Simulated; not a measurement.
# Ba2FeMoO6, r2SCAN: a self-consistent calculation at fixed positions

Program: an electronic-structure code (development build), plane waves with its own PAW datasets. The cell matches entry 1533033 of the Crystallography Open Database, at 0.992 times its volume per atom.

## Input

Lengths are in Å, energies in eV and positions fractional. Keys for the starting density, mixing and convergence are left out.

```yaml
crystal:
  lattice:
    - [0.0, 4.023598, 4.023598]
    - [4.023598, 0.0, 4.023598]
    - [4.023598, 4.023598, 0.0]
  atoms:
    - { symbol: Ba, position: [0.25, 0.25, 0.25] }
    - { symbol: Ba, position: [0.75, 0.75, 0.75] }
    - { symbol: Fe, position: [0.5, 0.5, 0.5] }
    - { symbol: Mo, position: [0.0, 0.0, 0.0] }
    - { symbol: O, position: [0.7568, 0.2432, 0.2432] }
    - { symbol: O, position: [0.2432, 0.7568, 0.2432] }
    - { symbol: O, position: [0.2432, 0.7568, 0.7568] }
    - { symbol: O, position: [0.7568, 0.2432, 0.7568] }
    - { symbol: O, position: [0.2432, 0.2432, 0.7568] }
    - { symbol: O, position: [0.7568, 0.7568, 0.2432] }
kpoints:
  mp_grid: { grid: [4, 4, 4], shift: [0.0, 0.0, 0.0] }
magnetization:
  spin_polarized: false
scf:
  occupations: { method: fermi_dirac }
  lower_state_search: "off"
hamiltonian:
  pseudopotentials: { kind: paw }
  xc: r2scan
basis:
  ecutwfc: 500
```

## Result

- Free energy: -24802.7759 eV per cell, -2480.2776 eV per atom (its zero depends on the PAW datasets)
- Energy extrapolated to zero smearing: -24802.7729 eV per cell
- Valence electrons: 86
- k-points at the start of the run: 8
- Spin: not polarised

Electrons near each atom are the smooth valence density's integral over a sphere (radii in Å: Ba 1.40, Fe 1.40, Mo 1.40, O 0.95). The spheres may overlap, only waves up to 11 Å⁻¹ are summed, and the values aren't ionic charges.

| Atom | Electrons |
|---|---|
| Ba 1 | 7.40 |
| Ba 2 | 7.40 |
| Fe 3 | 15.78 |
| Mo 4 | 13.41 |
| O 5 | 5.73 |
| O 6 | 5.73 |
| O 7 | 5.73 |
| O 8 | 5.73 |
| O 9 | 5.73 |
| O 10 | 5.73 |

Long-wave Fourier components of the smooth valence density, as its integral over the cell times exp(-iG·r), in electrons:

| h k l | d, Å | Re | Im |
|---|---|---|---|
| 0 0 1 | 4.646 | -1.83 | 0.00 |
| 0 1 0 | 4.646 | -1.83 | 0.00 |
| 1 0 0 | 4.646 | -1.83 | 0.00 |
| 1 1 1 | 4.646 | -1.83 | 0.00 |
| 0 1 1 | 4.024 | 22.3 | 0.00 |
| 1 0 1 | 4.024 | 22.3 | 0.00 |
| 1 1 0 | 4.024 | 22.3 | 0.00 |
| 1 2 1 | 2.845 | 15.6 | 0.00 |
| 2 1 1 | 2.845 | 15.6 | 0.00 |
| 0 1 -1 | 2.845 | 15.6 | 0.00 |
| 1 0 -1 | 2.845 | 15.6 | 0.00 |
| 1 1 2 | 2.845 | 15.6 | 0.00 |
| 1 -1 0 | 2.845 | 15.6 | 0.00 |
| 0 1 2 | 2.426 | -4.43 | 0.00 |

This state isn't known to be the ground state.
